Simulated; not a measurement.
# Cr6Ga2, a composed functional: a self-consistent calculation at fixed positions

Program: an electronic-structure code (development build), plane waves with its own PAW datasets. The cell is strained, with displaced atoms. It was generated, and needn't be a real material.

## Input

Lengths are in Å, energies in eV and positions fractional. Keys for the starting density, mixing and convergence are left out.

```yaml
crystal:
  lattice:
    - [4.673579, -0.064314, -0.035571]
    - [-0.064314, 4.768356, 0.006603]
    - [-0.035571, 0.006603, 4.775555]
  atoms:
    - { symbol: Cr, position: [0.270838, 0.011199, 0.532563] }
    - { symbol: Cr, position: [0.47983, 0.765719, 0.979588] }
    - { symbol: Cr, position: [0.730684, 0.028671, 0.484618] }
    - { symbol: Cr, position: [0.515529, 0.257598, 0.996756] }
    - { symbol: Cr, position: [0.97298, 0.517694, 0.734464] }
    - { symbol: Cr, position: [0.022768, 0.46985, 0.243103] }
    - { symbol: Ga, position: [0.984717, 0.974143, 0.03128] }
    - { symbol: Ga, position: [0.51121, 0.462492, 0.479183] }
kpoints:
  mp_grid: { grid: [4, 4, 4], shift: [0.0, 0.0, 0.5] }
magnetization:
  spin_polarized: false
scf:
  occupations: { method: fermi_dirac }
  lower_state_search: "off"
hamiltonian:
  pseudopotentials: { kind: paw }
  xc:
    exchange: { pbe: { weight: 1.0, kappa: 0.52, mu: 0.1724 } }
    correlation: { pbe: { weight: 1.0, beta: 0.0637 } }
basis:
  ecutwfc: 420
```

## Result

- Free energy: -27673.5694 eV per cell, -3459.1962 eV per atom (its zero depends on the PAW datasets)
- Energy extrapolated to zero smearing: -27673.4480 eV per cell
- Valence electrons: 110
- k-points at the start of the run: 32
- Spin: not polarised

Electrons near each atom are the smooth valence density's integral over a sphere (radii in Å: Cr 1.40, Ga 1.40). The spheres may overlap, only waves up to 11 Å⁻¹ are summed, and the values aren't ionic charges.

| Atom | Electrons |
|---|---|
| Cr 1 | 13.69 |
| Cr 2 | 13.57 |
| Cr 3 | 13.76 |
| Cr 4 | 13.65 |
| Cr 5 | 13.53 |
| Cr 6 | 13.63 |
| Ga 7 | 12.53 |
| Ga 8 | 12.68 |

Long-wave Fourier components of the smooth valence density, as its integral over the cell times exp(-iG·r), in electrons:

| h k l | d, Å | Re | Im |
|---|---|---|---|
| 0 0 1 | 4.775 | -0.56 | -0.64 |
| 0 1 0 | 4.767 | 0.82 | -4.71 |
| 1 0 0 | 4.672 | -3.13 | 1.82 |
| 1 -1 0 | 3.383 | -6.86 | -3.77 |
| 0 1 1 | 3.378 | -4.17 | 6.52 |
| 0 1 -1 | 3.369 | 4.15 | 5.51 |
| 1 0 -1 | 3.365 | 0.74 | 1.90 |
| 1 0 1 | 3.315 | 1.32 | -2.79 |
| 1 1 0 | 3.292 | -0.93 | 3.08 |
| 1 -1 -1 | 2.777 | -5.08 | 5.39 |
| 1 -1 1 | 2.744 | 8.08 | -0.66 |
| 1 1 -1 | 2.722 | -1.30 | 3.53 |
| 1 1 1 | 2.699 | 7.19 | -2.59 |
| 0 0 2 | 2.388 | 29.8 | -2.47 |

This state isn't known to be the ground state.
